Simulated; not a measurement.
# Mo6Sn2, PBE: a self-consistent calculation at fixed positions

Program: an electronic-structure code (development build), plane waves with its own PAW datasets. The cell matches entry 1521796 of the Crystallography Open Database, at 1.035 times its volume per atom.

## Input

Lengths are in Å, energies in eV and positions fractional. Keys for the starting density, mixing and convergence are left out.

```yaml
crystal:
  lattice:
    - [5.153312, 0.0, 0.0]
    - [0.0, 5.153312, 0.0]
    - [0.0, 0.0, 5.153312]
  atoms:
    - { symbol: Mo, position: [0.25, 0.0, 0.5] }
    - { symbol: Mo, position: [0.5, 0.75, 0.0] }
    - { symbol: Mo, position: [0.75, 0.0, 0.5] }
    - { symbol: Mo, position: [0.5, 0.25, 0.0] }
    - { symbol: Mo, position: [0.0, 0.5, 0.75] }
    - { symbol: Mo, position: [0.0, 0.5, 0.25] }
    - { symbol: Sn, position: [0.0, 0.0, 0.0] }
    - { symbol: Sn, position: [0.5, 0.5, 0.5] }
kpoints:
  mp_grid: { grid: [4, 4, 4], shift: [0.5, 0.5, 0.5] }
magnetization:
  spin_polarized: false
scf:
  occupations: { method: gaussian, width: 0.1424 }
  lower_state_search: "off"
hamiltonian:
  pseudopotentials: { kind: paw }
  xc: pbe
basis:
  ecutwfc: 420
```

## Result

- Free energy: -41784.0964 eV per cell, -5223.0120 eV per atom (its zero depends on the PAW datasets)
- Energy extrapolated to zero smearing: -41784.0812 eV per cell
- Valence electrons: 112
- k-points at the start of the run: 4
- Spin: not polarised

Electrons near each atom are the smooth valence density's integral over a sphere (radii in Å: Mo 1.40, Sn 1.40). The spheres may overlap, only waves up to 11 Å⁻¹ are summed, and the values aren't ionic charges.

| Atom | Electrons |
|---|---|
| Mo 1 | 12.71 |
| Mo 2 | 12.71 |
| Mo 3 | 12.71 |
| Mo 4 | 12.71 |
| Mo 5 | 12.71 |
| Mo 6 | 12.71 |
| Sn 7 | 12.63 |
| Sn 8 | 12.63 |

Long-wave Fourier components of the smooth valence density, as its integral over the cell times exp(-iG·r), in electrons:

| h k l | d, Å | Re | Im |
|---|---|---|---|
| 0 1 1 | 3.644 | 0.51 | 0.00 |
| 0 1 -1 | 3.644 | 0.51 | 0.00 |
| 1 0 1 | 3.644 | 0.51 | 0.00 |
| 1 0 -1 | 3.644 | 0.51 | 0.00 |
| 1 1 0 | 3.644 | 0.51 | 0.00 |
| 1 -1 0 | 3.644 | 0.51 | 0.00 |
| 0 0 2 | 2.577 | 27.1 | 0.00 |
| 0 2 0 | 2.577 | 27.1 | 0.00 |
| 2 0 0 | 2.577 | 27.1 | 0.00 |
| 0 1 2 | 2.305 | 21.9 | 0.00 |
| 0 1 -2 | 2.305 | 21.9 | 0.00 |
| 0 2 1 | 2.305 | -21.9 | 0.00 |
| 0 2 -1 | 2.305 | -21.9 | 0.00 |
| 1 0 2 | 2.305 | -21.9 | 0.00 |

This state isn't known to be the ground state.
